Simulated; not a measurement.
# C2OH6, a composed functional: a self-consistent calculation at fixed positions

Program: an electronic-structure code (development build), plane waves with its own PAW datasets. The system is an isolated atom, molecule or cluster in a periodic box.

## Input

Lengths are in Å, energies in eV and positions fractional. Keys for the starting density, mixing and convergence are left out.

```yaml
crystal:
  lattice:
    - [10.705329, 0.0, 0.0]
    - [0.0, 10.319757, 0.0]
    - [0.0, 0.0, 12.104524]
  atoms:
    - { symbol: C, position: [0.482281668, 0.522022414, 0.385292548] }
    - { symbol: O, position: [0.429900116, 0.522053805, 0.504900899] }
    - { symbol: C, position: [0.539997041, 0.491818381, 0.571229581] }
    - { symbol: H, position: [0.537731304, 0.601756833, 0.38907011] }
    - { symbol: H, position: [0.508681629, 0.442611997, 0.365500192] }
    - { symbol: H, position: [0.383899713, 0.524832684, 0.339523671] }
    - { symbol: H, position: [0.616100287, 0.580047305, 0.556620478] }
    - { symbol: H, position: [0.59909789, 0.398243167, 0.536959146] }
    - { symbol: H, position: [0.525844566, 0.499642297, 0.660476329] }
kpoints:
  mp_grid: { grid: [1, 1, 1], shift: [0.0, 0.0, 0.0] }
magnetization:
  spin_polarized: false
scf:
  occupations: { method: fermi_dirac }
  lower_state_search: "off"
hamiltonian:
  pseudopotentials: { kind: paw }
  xc: { exchange: r2scan, correlation: pbe }
basis:
  ecutwfc: 500
```

## Result

- Free energy: -1166.0903 eV per cell, -129.5656 eV per atom (its zero depends on the PAW datasets)
- Energy extrapolated to zero smearing: -1166.0903 eV per cell
- Valence electrons: 20
- k-points at the start of the run: 1
- Spin: not polarised

Electrons near each atom are the smooth valence density's integral over a sphere (radii in Å: C 1.06, O 0.95, H 0.66). The spheres may overlap, only waves up to 11 Å⁻¹ are summed, and the values aren't ionic charges.

| Atom | Electrons |
|---|---|
| C 1 | 4.71 |
| O 2 | 5.83 |
| C 3 | 4.40 |
| H 4 | 0.98 |
| H 5 | 1.18 |
| H 6 | 0.78 |
| H 7 | 0.76 |
| H 8 | 0.75 |
| H 9 | 0.88 |

Long-wave Fourier components of the smooth valence density, as its integral over the cell times exp(-iG·r), in electrons:

| h k l | d, Å | Re | Im |
|---|---|---|---|
| 0 0 1 | 12.104 | -16.6 | -1.40 |
| 1 0 0 | 10.705 | -17.8 | -1.12 |
| 0 1 0 | 10.320 | -18.6 | 1.45 |
| 1 0 1 | 8.019 | 13.4 | 2.35 |
| 1 0 -1 | 8.019 | 16.2 | -0.35 |
| 0 1 1 | 7.853 | 16.1 | 0.07 |
| 0 1 -1 | 7.853 | 14.8 | -2.46 |
| 1 1 0 | 7.430 | 17.1 | 0.00 |
| 1 -1 0 | 7.430 | 16.1 | 2.52 |
| 1 1 1 | 6.332 | -13.5 | -1.34 |
| 1 1 -1 | 6.332 | -14.9 | 1.16 |
| 1 -1 1 | 6.332 | -11.5 | -3.33 |
| 1 -1 -1 | 6.332 | -15.2 | -1.03 |
| 0 0 2 | 6.052 | 9.10 | 1.06 |

This state isn't known to be the ground state.
